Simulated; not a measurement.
# Al2Cr2Ge6, PBE: a self-consistent calculation at fixed positions

Program: an electronic-structure code (development build), plane waves with its own PAW datasets. The cell is a known structure type with other elements put in, at an estimated volume. It was generated, and needn't be a real material.

## Input

Lengths are in Å, energies in eV and positions fractional. Keys for the starting density, mixing and convergence are left out.

```yaml
crystal:
  lattice:
    - [2.916541, 5.051593, 0.0]
    - [-2.916541, 5.051593, 0.0]
    - [0.0, 0.0, 5.424416]
  atoms:
    - { symbol: Al, position: [0.3333, 0.3334, 0.75] }
    - { symbol: Al, position: [0.6666, 0.6667, 0.25] }
    - { symbol: Cr, position: [0.0, 0.0, 0.0] }
    - { symbol: Cr, position: [0.0, 0.0, 0.5] }
    - { symbol: Ge, position: [0.19335, 0.19335, 0.25] }
    - { symbol: Ge, position: [0.80665, 0.3867, 0.75] }
    - { symbol: Ge, position: [0.6133, 0.19335, 0.25] }
    - { symbol: Ge, position: [0.80665, 0.80665, 0.75] }
    - { symbol: Ge, position: [0.19335, 0.6133, 0.25] }
    - { symbol: Ge, position: [0.3867, 0.80665, 0.75] }
kpoints:
  mp_grid: { grid: [4, 4, 4], shift: [0.0, 0.0, 0.5] }
magnetization:
  spin_polarized: false
scf:
  occupations: { method: fermi_dirac }
  lower_state_search: "off"
hamiltonian:
  pseudopotentials: { kind: paw }
  xc: pbe
basis:
  ecutwfc: 420
```

## Result

- Free energy: -33596.1942 eV per cell, -3359.6194 eV per atom (its zero depends on the PAW datasets)
- Energy extrapolated to zero smearing: -33596.0672 eV per cell
- Valence electrons: 118
- k-points at the start of the run: 14
- Spin: not polarised

Electrons near each atom are the smooth valence density's integral over a sphere (radii in Å: Al 1.40, Cr 1.40, Ge 1.40). The spheres may overlap, only waves up to 11 Å⁻¹ are summed, and the values aren't ionic charges.

| Atom | Electrons |
|---|---|
| Al 1 | 1.83 |
| Al 2 | 1.83 |
| Cr 3 | 13.90 |
| Cr 4 | 13.90 |
| Ge 5 | 13.19 |
| Ge 6 | 13.19 |
| Ge 7 | 13.19 |
| Ge 8 | 13.19 |
| Ge 9 | 13.19 |
| Ge 10 | 13.19 |

Long-wave Fourier components of the smooth valence density, as its integral over the cell times exp(-iG·r), in electrons:

| h k l | d, Å | Re | Im |
|---|---|---|---|
| 1 0 0 | 5.052 | 20.9 | 0.00 |
| 0 1 0 | 5.052 | 20.9 | 0.00 |
| 1 1 0 | 5.052 | 20.9 | 0.00 |
| 1 0 1 | 3.697 | -24.6 | 0.00 |
| 1 0 -1 | 3.697 | 24.6 | 0.00 |
| 0 1 1 | 3.697 | -24.6 | 0.00 |
| 0 1 -1 | 3.697 | 24.6 | 0.00 |
| 1 1 1 | 3.697 | 24.6 | 0.00 |
| 1 1 -1 | 3.697 | -24.6 | 0.00 |
| 1 -1 0 | 2.917 | 4.90 | 0.00 |
| 2 1 0 | 2.917 | 4.90 | 0.00 |
| 1 2 0 | 2.917 | 4.90 | 0.00 |
| 0 0 2 | 2.712 | -37.4 | 0.00 |
| 2 0 0 | 2.526 | -7.27 | 0.00 |

This state isn't known to be the ground state.
